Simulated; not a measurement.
# Au, r2SCAN: a self-consistent calculation at fixed positions

Program: an electronic-structure code (development build), plane waves with its own PAW datasets. The system is an isolated atom, molecule or cluster in a periodic box.

## Input

Lengths are in Å, energies in eV and positions fractional. Keys for the starting density, mixing and convergence are left out.

```yaml
crystal:
  lattice:
    - [8.713191, 0.0, 0.0]
    - [0.0, 8.758443, 0.0]
    - [0.0, 0.0, 9.119012]
  atoms:
    - { symbol: Au, position: [0.5, 0.5, 0.5], spin: 1.0 }
kpoints:
  mp_grid: { grid: [1, 1, 1], shift: [0.0, 0.0, 0.0] }
magnetization:
  spin_polarized: true
scf:
  occupations: { method: fermi_dirac }
hamiltonian:
  pseudopotentials: { kind: paw }
  xc: r2scan
basis:
  ecutwfc: 500
```

## Result

- Free energy: -13160.0880 eV per cell, -13160.0880 eV per atom (its zero depends on the PAW datasets)
- Energy extrapolated to zero smearing: -13160.0872 eV per cell
- Valence electrons: 19
- k-points at the start of the run: 1
- Spin: collinear
- Total spin moment of the cell: about 1.0 μB

Electrons near each atom are the smooth valence density's integral over a sphere (radii in Å: Au 1.40). The spheres may overlap, only waves up to 11 Å⁻¹ are summed, and the values aren't ionic charges. The spin moments are the program's own, from other spheres that don't overlap.

| Atom | Electrons | Spin moment, μB |
|---|---|---|
| Au 1 | 17.59 | 1.00 |

Long-wave Fourier components of the smooth valence density, as its integral over the cell times exp(-iG·r), in electrons:

| h k l | d, Å | Re | Im |
|---|---|---|---|
| 0 0 1 | 9.119 | -17.9 | 0.00 |
| 0 1 0 | 8.758 | -17.9 | 0.00 |
| 1 0 0 | 8.713 | -17.8 | 0.00 |
| 0 1 1 | 6.317 | 16.9 | 0.00 |
| 0 1 -1 | 6.317 | 16.9 | 0.00 |
| 1 0 1 | 6.300 | 16.9 | 0.00 |
| 1 0 -1 | 6.300 | 16.9 | 0.00 |
| 1 1 0 | 6.177 | 16.8 | 0.00 |
| 1 -1 0 | 6.177 | 16.8 | 0.00 |
| 1 1 1 | 5.114 | -15.9 | 0.00 |
| 1 1 -1 | 5.114 | -15.9 | 0.00 |
| 1 -1 1 | 5.114 | -15.9 | 0.00 |
| 1 -1 -1 | 5.114 | -15.9 | 0.00 |
| 0 0 2 | 4.559 | 15.3 | 0.00 |

This state isn't known to be the ground state.
